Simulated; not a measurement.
# PdF6PtRh, r2SCAN: a self-consistent calculation at fixed positions

Program: an electronic-structure code (development build), plane waves with its own PAW datasets. The cell is a crystal's, with a point defect. It was generated, and needn't be a real material.

## Input

Lengths are in Å, energies in eV and positions fractional. Keys for the starting density, mixing and convergence are left out.

```yaml
crystal:
  lattice:
    - [5.320914, -0.095971, -0.094367]
    - [-2.74357, 4.635013, 0.146911]
    - [-2.775446, 1.683508, 5.033736]
  atoms:
    - { symbol: Pd, position: [0.502574, 0.49191, 0.501599] }
    - { symbol: F, position: [0.244469, 0.125433, 0.750587] }
    - { symbol: F, position: [0.882036, 0.367539, 0.749979] }
    - { symbol: F, position: [0.619517, 0.747592, 0.760333] }
    - { symbol: F, position: [0.758339, 0.884043, 0.250008] }
    - { symbol: F, position: [0.109418, 0.61727, 0.254661] }
    - { symbol: F, position: [0.372204, 0.252352, 0.24352] }
    - { symbol: Pt, position: [0.000109, 0.004409, 0.008622] }
    - { symbol: Rh, position: [0.254416, 0.82336, 0.644646] }
kpoints:
  mp_grid: { grid: [4, 4, 4], shift: [0.5, 0.5, 0.5] }
magnetization:
  spin_polarized: false
scf:
  occupations: { method: fermi_dirac }
  lower_state_search: "off"
hamiltonian:
  pseudopotentials: { kind: paw }
  xc: r2scan
basis:
  ecutwfc: 500
```

## Result

- Free energy: -30786.5806 eV per cell, -3420.7312 eV per atom (its zero depends on the PAW datasets)
- Energy extrapolated to zero smearing: -30786.4470 eV per cell
- Valence electrons: 95
- k-points at the start of the run: 32
- Spin: not polarised

Electrons near each atom are the smooth valence density's integral over a sphere (radii in Å: Pd 1.40, F 0.96, Pt 1.40, Rh 1.40). The spheres may overlap, only waves up to 11 Å⁻¹ are summed, and the values aren't ionic charges.

| Atom | Electrons |
|---|---|
| Pd 1 | 17.31 |
| F 2 | 6.75 |
| F 3 | 6.76 |
| F 4 | 6.76 |
| F 5 | 6.72 |
| F 6 | 6.70 |
| F 7 | 6.72 |
| Pt 8 | 17.04 |
| Rh 9 | 16.09 |

Long-wave Fourier components of the smooth valence density, as its integral over the cell times exp(-iG·r), in electrons:

| h k l | d, Å | Re | Im |
|---|---|---|---|
| 0 0 1 | 4.948 | -8.55 | 10.2 |
| 1 -1 -1 | 4.522 | 4.10 | 15.3 |
| 0 1 0 | 4.327 | 5.34 | 10.1 |
| 1 0 0 | 4.323 | 0.07 | -13.0 |
| 0 1 1 | 3.974 | 19.2 | -2.84 |
| 1 0 -1 | 3.881 | 20.4 | 9.36 |
| 1 -1 0 | 3.864 | 20.0 | -5.20 |
| 1 -1 -2 | 2.981 | 24.8 | -7.75 |
| 1 0 1 | 2.859 | 25.4 | 4.84 |
| 0 1 -1 | 2.826 | 21.6 | -8.30 |
| 1 -2 -1 | 2.689 | 14.9 | 2.35 |
| 2 -1 -1 | 2.658 | 15.4 | -2.79 |
| 1 1 0 | 2.609 | 13.8 | -4.33 |
| 0 1 2 | 2.541 | 4.58 | -7.03 |

This state isn't known to be the ground state.
